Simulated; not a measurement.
# LaHg2O4I, a composed functional: a self-consistent calculation at fixed positions

Program: an electronic-structure code (development build), plane waves with its own PAW datasets. The cell is a known structure type with other elements put in, at an estimated volume. It was generated, and needn't be a real material.

## Input

Lengths are in Å, energies in eV and positions fractional. Keys for the starting density, mixing and convergence are left out.

```yaml
crystal:
  lattice:
    - [3.867734, 0.0, 0.0]
    - [0.0, 3.867734, 0.0]
    - [0.0, 0.0, 9.334377]
  atoms:
    - { symbol: La, position: [0.0, 0.0, 0.0] }
    - { symbol: Hg, position: [0.5, 0.5, 0.7344] }
    - { symbol: Hg, position: [0.5, 0.5, 0.2656] }
    - { symbol: O, position: [0.5, 0.0, 0.847] }
    - { symbol: O, position: [0.0, 0.5, 0.847] }
    - { symbol: O, position: [0.5, 0.0, 0.153] }
    - { symbol: O, position: [0.0, 0.5, 0.153] }
    - { symbol: I, position: [0.0, 0.0, 0.5] }
kpoints:
  mp_grid: { grid: [5, 5, 2], shift: [0.0, 0.0, 0.0] }
magnetization:
  spin_polarized: false
scf:
  occupations: { method: fermi_dirac }
  lower_state_search: "off"
hamiltonian:
  pseudopotentials: { kind: paw }
  xc: { exchange: { rpbe: 0.23, b88: 0.77 }, correlation: lyp }
basis:
  ecutwfc: 420
```

## Result

- Free energy: -43736.8589 eV per cell, -5467.1074 eV per atom (its zero depends on the PAW datasets)
- Energy extrapolated to zero smearing: -43736.7435 eV per cell
- Valence electrons: 92
- k-points at the start of the run: 12
- Spin: not polarised

Electrons near each atom are the smooth valence density's integral over a sphere (radii in Å: La 1.40, Hg 1.40, O 0.95, I 1.40). The spheres may overlap, only waves up to 11 Å⁻¹ are summed, and the values aren't ionic charges.

| Atom | Electrons |
|---|---|
| La 1 | 8.42 |
| Hg 2 | 18.55 |
| Hg 3 | 18.55 |
| O 4 | 5.63 |
| O 5 | 5.63 |
| O 6 | 5.63 |
| O 7 | 5.63 |
| I 8 | 15.04 |

Long-wave Fourier components of the smooth valence density, as its integral over the cell times exp(-iG·r), in electrons:

| h k l | d, Å | Re | Im |
|---|---|---|---|
| 0 0 1 | 9.334 | 3.49 | 0.00 |
| 0 0 2 | 4.667 | -18.7 | 0.00 |
| 0 1 0 | 3.868 | -11.3 | 0.00 |
| 1 0 0 | 3.868 | -11.3 | 0.00 |
| 0 1 1 | 3.573 | -3.39 | 0.00 |
| 0 1 -1 | 3.573 | -3.39 | 0.00 |
| 1 0 1 | 3.573 | -3.39 | 0.00 |
| 1 0 -1 | 3.573 | -3.39 | 0.00 |
| 0 0 3 | 3.111 | -16.4 | 0.00 |
| 0 1 2 | 2.978 | 38.4 | 0.00 |
| 0 1 -2 | 2.978 | 38.4 | 0.00 |
| 1 0 2 | 2.978 | 38.4 | 0.00 |
| 1 0 -2 | 2.978 | 38.4 | 0.00 |
| 1 1 0 | 2.735 | 18.8 | 0.00 |

This state isn't known to be the ground state.
